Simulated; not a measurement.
# Mn12Y, PBEsol: a self-consistent calculation at fixed positions

Program: an electronic-structure code (development build), plane waves with its own PAW datasets. The cell is a known structure type with other elements put in, then strained and with its atoms displaced. It was generated, and needn't be a real material.

## Input

Lengths are in Å, energies in eV and positions fractional. Keys for the starting density, mixing and convergence are left out.

```yaml
crystal:
  lattice:
    - [-0.050073, 0.004041, 4.876224]
    - [4.250483, -4.308786, 2.390339]
    - [4.26399, 4.27222, -2.478751]
  atoms:
    - { symbol: Mn, position: [0.482573, 0.769154, 0.801189] }
    - { symbol: Mn, position: [0.281945, 0.209868, 0.771402] }
    - { symbol: Mn, position: [0.538891, 0.212438, 0.242868] }
    - { symbol: Mn, position: [0.700255, 0.787421, 0.208144] }
    - { symbol: "Y", position: [0.99901, 0.992247, 0.980352] }
    - { symbol: Mn, position: [0.498733, 0.964628, 0.519049] }
    - { symbol: Mn, position: [0.498668, 0.504203, 0.020826] }
    - { symbol: Mn, position: [0.021084, 0.027573, 0.506635] }
    - { symbol: Mn, position: [0.024076, 0.498179, 0.99134] }
    - { symbol: Mn, position: [0.980132, 0.373539, 0.390026] }
    - { symbol: Mn, position: [0.387777, 0.627413, 0.351173] }
    - { symbol: Mn, position: [0.008378, 0.65565, 0.622588] }
    - { symbol: Mn, position: [0.644422, 0.350916, 0.648139] }
kpoints:
  mp_grid: { grid: [4, 3, 3], shift: [0.0, 0.5, 0.5] }
magnetization:
  spin_polarized: false
scf:
  occupations: { method: fermi_dirac }
  lower_state_search: "off"
hamiltonian:
  pseudopotentials: { kind: paw }
  xc: pbesol
basis:
  ecutwfc: 420
```

## Result

- Free energy: -50216.7414 eV per cell, -3862.8263 eV per atom (its zero depends on the PAW datasets)
- Energy extrapolated to zero smearing: -50216.3787 eV per cell
- Valence electrons: 191
- k-points at the start of the run: 19
- Spin: not polarised

Electrons near each atom are the smooth valence density's integral over a sphere (radii in Å: Mn 1.40, Y 1.40). The spheres may overlap, only waves up to 11 Å⁻¹ are summed, and the values aren't ionic charges.

| Atom | Electrons |
|---|---|
| Mn 1 | 14.87 |
| Mn 2 | 14.93 |
| Mn 3 | 14.74 |
| Mn 4 | 14.76 |
| Y 5 | 8.96 |
| Mn 6 | 15.01 |
| Mn 7 | 15.08 |
| Mn 8 | 15.23 |
| Mn 9 | 14.81 |
| Mn 10 | 14.77 |
| Mn 11 | 14.70 |
| Mn 12 | 14.74 |
| Mn 13 | 14.59 |

Long-wave Fourier components of the smooth valence density, as its integral over the cell times exp(-iG·r), in electrons:

| h k l | d, Å | Re | Im |
|---|---|---|---|
| 0 1 0 | 6.071 | -14.9 | 2.01 |
| 0 0 1 | 6.019 | -17.3 | 2.69 |
| 0 1 -1 | 4.292 | -20.6 | 0.59 |
| 1 0 -1 | 4.269 | -21.6 | -6.87 |
| 0 1 1 | 4.256 | -16.6 | 9.33 |
| 1 0 0 | 4.242 | -15.9 | 0.26 |
| 1 1 -1 | 4.237 | -11.0 | 7.71 |
| 1 1 0 | 4.194 | -6.66 | -6.27 |
| 1 -1 -1 | 3.039 | 2.77 | 4.42 |
| 1 -1 0 | 3.035 | 0.14 | 4.83 |
| 0 2 0 | 3.035 | -0.01 | -1.18 |
| 1 0 -2 | 3.024 | 14.1 | -4.36 |
| 1 1 -2 | 3.018 | -7.59 | -6.33 |
| 0 0 2 | 3.010 | 4.52 | -1.00 |

This state isn't known to be the ground state.
